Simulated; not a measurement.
# Pt4Sn12, revPBE: a self-consistent calculation at fixed positions

Program: an electronic-structure code (development build), plane waves with its own PAW datasets. The cell is a known structure type with other elements put in, then strained and with its atoms displaced. It was generated, and needn't be a real material.

## Input

Lengths are in Å, energies in eV and positions fractional. Keys for the starting density, mixing and convergence are left out.

```yaml
crystal:
  lattice:
    - [-0.018324, 6.32095, 0.009124]
    - [8.448586, -3.184832, -0.039186]
    - [0.02617, -0.009166, -6.384381]
  atoms:
    - { symbol: Pt, position: [0.086747, 0.163184, 0.984903] }
    - { symbol: Pt, position: [0.434666, 0.84201, 0.501914] }
    - { symbol: Pt, position: [0.867951, 0.797435, 0.019078] }
    - { symbol: Pt, position: [0.603531, 0.151793, 0.516755] }
    - { symbol: Sn, position: [0.49185, 0.346497, 0.809191] }
    - { symbol: Sn, position: [0.001648, 0.655244, 0.337646] }
    - { symbol: Sn, position: [0.820992, 0.326928, 0.155604] }
    - { symbol: Sn, position: [0.655775, 0.659857, 0.67325] }
    - { symbol: Sn, position: [0.490985, 0.646456, 0.178376] }
    - { symbol: Sn, position: [0.001489, 0.34237, 0.678149] }
    - { symbol: Sn, position: [0.16842, 0.652729, 0.788031] }
    - { symbol: Sn, position: [0.360774, 0.325143, 0.310039] }
    - { symbol: Sn, position: [0.196662, 0.986683, 0.689975] }
    - { symbol: Sn, position: [0.335888, 0.021921, 0.139656] }
    - { symbol: Sn, position: [0.816073, 0.00473, 0.339594] }
    - { symbol: Sn, position: [0.659053, 0.005848, 0.820371] }
kpoints:
  mp_grid: { grid: [3, 2, 3], shift: [0.5, 0.5, 0.5] }
magnetization:
  spin_polarized: false
scf:
  occupations: { method: fermi_dirac }
  lower_state_search: "off"
hamiltonian:
  pseudopotentials: { kind: paw }
  xc: revpbe
basis:
  ecutwfc: 420
```

## Result

- Free energy: -122494.6102 eV per cell, -7655.9131 eV per atom (its zero depends on the PAW datasets)
- Energy extrapolated to zero smearing: -122494.4968 eV per cell
- Valence electrons: 240
- k-points at the start of the run: 9
- Spin: not polarised

Electrons near each atom are the smooth valence density's integral over a sphere (radii in Å: Pt 1.40, Sn 1.40). The spheres may overlap, only waves up to 11 Å⁻¹ are summed, and the values aren't ionic charges.

| Atom | Electrons |
|---|---|
| Pt 1 | 17.24 |
| Pt 2 | 17.39 |
| Pt 3 | 17.14 |
| Pt 4 | 17.46 |
| Sn 5 | 12.32 |
| Sn 6 | 12.26 |
| Sn 7 | 12.27 |
| Sn 8 | 12.36 |
| Sn 9 | 12.35 |
| Sn 10 | 12.35 |
| Sn 11 | 12.34 |
| Sn 12 | 12.31 |
| Sn 13 | 12.42 |
| Sn 14 | 12.40 |
| Sn 15 | 12.46 |
| Sn 16 | 12.55 |

Long-wave Fourier components of the smooth valence density, as its integral over the cell times exp(-iG·r), in electrons:

| h k l | d, Å | Re | Im |
|---|---|---|---|
| 0 1 0 | 8.439 | 28.3 | -1.35 |
| 0 0 1 | 6.384 | -0.47 | 6.26 |
| 1 -1 0 | 5.931 | -3.45 | 1.84 |
| 1 0 0 | 5.908 | -9.88 | 5.73 |
| 0 1 1 | 5.112 | -1.74 | -3.36 |
| 0 1 -1 | 5.072 | -2.23 | -5.73 |
| 1 -1 -1 | 4.357 | 37.2 | 1.22 |
| 1 0 1 | 4.337 | 31.3 | -1.77 |
| 1 0 -1 | 4.336 | 21.3 | -1.32 |
| 1 -1 1 | 4.333 | 33.2 | -10.8 |
| 0 2 0 | 4.220 | -21.3 | -9.94 |
| 1 -2 0 | 4.215 | -6.37 | -1.15 |
| 1 1 0 | 4.191 | -8.79 | 1.01 |
| 0 2 1 | 3.534 | -6.33 | 1.41 |

This state isn't known to be the ground state.
